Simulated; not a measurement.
# Pb3C6Se6, r2SCAN: a self-consistent calculation at fixed positions

Program: an electronic-structure code (development build), plane waves with its own PAW datasets. The cell is a known structure type with other elements put in, then strained and with its atoms displaced. It was generated, and needn't be a real material.

## Input

Lengths are in Å, energies in eV and positions fractional. Keys for the starting density, mixing and convergence are left out.

```yaml
crystal:
  lattice:
    - [9.13281, 0.004216, -0.103302]
    - [-4.562748, 8.256606, -0.17797]
    - [-0.045605, -0.117054, 4.055815]
  atoms:
    - { symbol: Pb, position: [0.506049, 0.508518, 0.516623] }
    - { symbol: Pb, position: [0.998862, 0.491477, 0.502622] }
    - { symbol: Pb, position: [0.498819, 0.002442, 0.509197] }
    - { symbol: C, position: [0.911644, 0.814843, 0.991421] }
    - { symbol: C, position: [0.073128, 0.901985, 0.006671] }
    - { symbol: C, position: [0.165867, 0.079547, 0.99326] }
    - { symbol: C, position: [0.085198, 0.173806, 0.988717] }
    - { symbol: C, position: [0.899238, 0.073934, 0.001075] }
    - { symbol: C, position: [0.815657, 0.899987, 0.011391] }
    - { symbol: Se, position: [0.792923, 0.589257, 0.002494] }
    - { symbol: Se, position: [0.202167, 0.78832, 0.989997] }
    - { symbol: Se, position: [0.41133, 0.204627, 0.993545] }
    - { symbol: Se, position: [0.207306, 0.412144, 0.002568] }
    - { symbol: Se, position: [0.793642, 0.202837, 0.986667] }
    - { symbol: Se, position: [0.596643, 0.803651, 0.017817] }
kpoints:
  mp_grid: { grid: [3, 3, 5], shift: [0.5, 0.0, 0.0] }
magnetization:
  spin_polarized: false
scf:
  occupations: { method: fermi_dirac }
  lower_state_search: "off"
hamiltonian:
  pseudopotentials: { kind: paw }
  xc: r2scan
basis:
  ecutwfc: 500
```

## Result

- Free energy: -70139.3585 eV per cell, -4675.9572 eV per atom (its zero depends on the PAW datasets)
- Energy extrapolated to zero smearing: -70139.3575 eV per cell
- Valence electrons: 162
- k-points at the start of the run: 23
- Spin: not polarised

Electrons near each atom are the smooth valence density's integral over a sphere (radii in Å: Pb 1.40, C 1.06, Se 1.40). The spheres may overlap, only waves up to 11 Å⁻¹ are summed, and the values aren't ionic charges.

| Atom | Electrons |
|---|---|
| Pb 1 | 11.84 |
| Pb 2 | 11.85 |
| Pb 3 | 11.86 |
| C 4 | 4.73 |
| C 5 | 4.61 |
| C 6 | 4.37 |
| C 7 | 4.34 |
| C 8 | 4.35 |
| C 9 | 4.59 |
| Se 10 | 15.29 |
| Se 11 | 15.19 |
| Se 12 | 15.14 |
| Se 13 | 15.14 |
| Se 14 | 15.27 |
| Se 15 | 15.47 |

Long-wave Fourier components of the smooth valence density, as its integral over the cell times exp(-iG·r), in electrons:

| h k l | d, Å | Re | Im |
|---|---|---|---|
| 0 1 0 | 8.249 | -5.16 | 0.89 |
| 1 -1 0 | 7.989 | -5.58 | 0.73 |
| 1 0 0 | 7.989 | -5.22 | 1.99 |
| 1 -2 0 | 4.711 | -18.4 | -1.10 |
| 1 1 0 | 4.711 | -19.4 | 1.71 |
| 2 -1 0 | 4.566 | -18.3 | 1.38 |
| 0 2 0 | 4.124 | -1.02 | -0.07 |
| 0 0 1 | 4.050 | 65.1 | 2.38 |
| 2 -2 0 | 3.995 | -1.43 | -0.88 |
| 2 0 0 | 3.994 | -2.55 | -1.34 |
| 0 1 -1 | 3.720 | 11.4 | 1.04 |
| 1 0 -1 | 3.683 | 12.6 | 0.87 |
| 1 -1 1 | 3.624 | 14.8 | -1.63 |
| 1 -1 -1 | 3.601 | 11.4 | 1.22 |

This state isn't known to be the ground state.
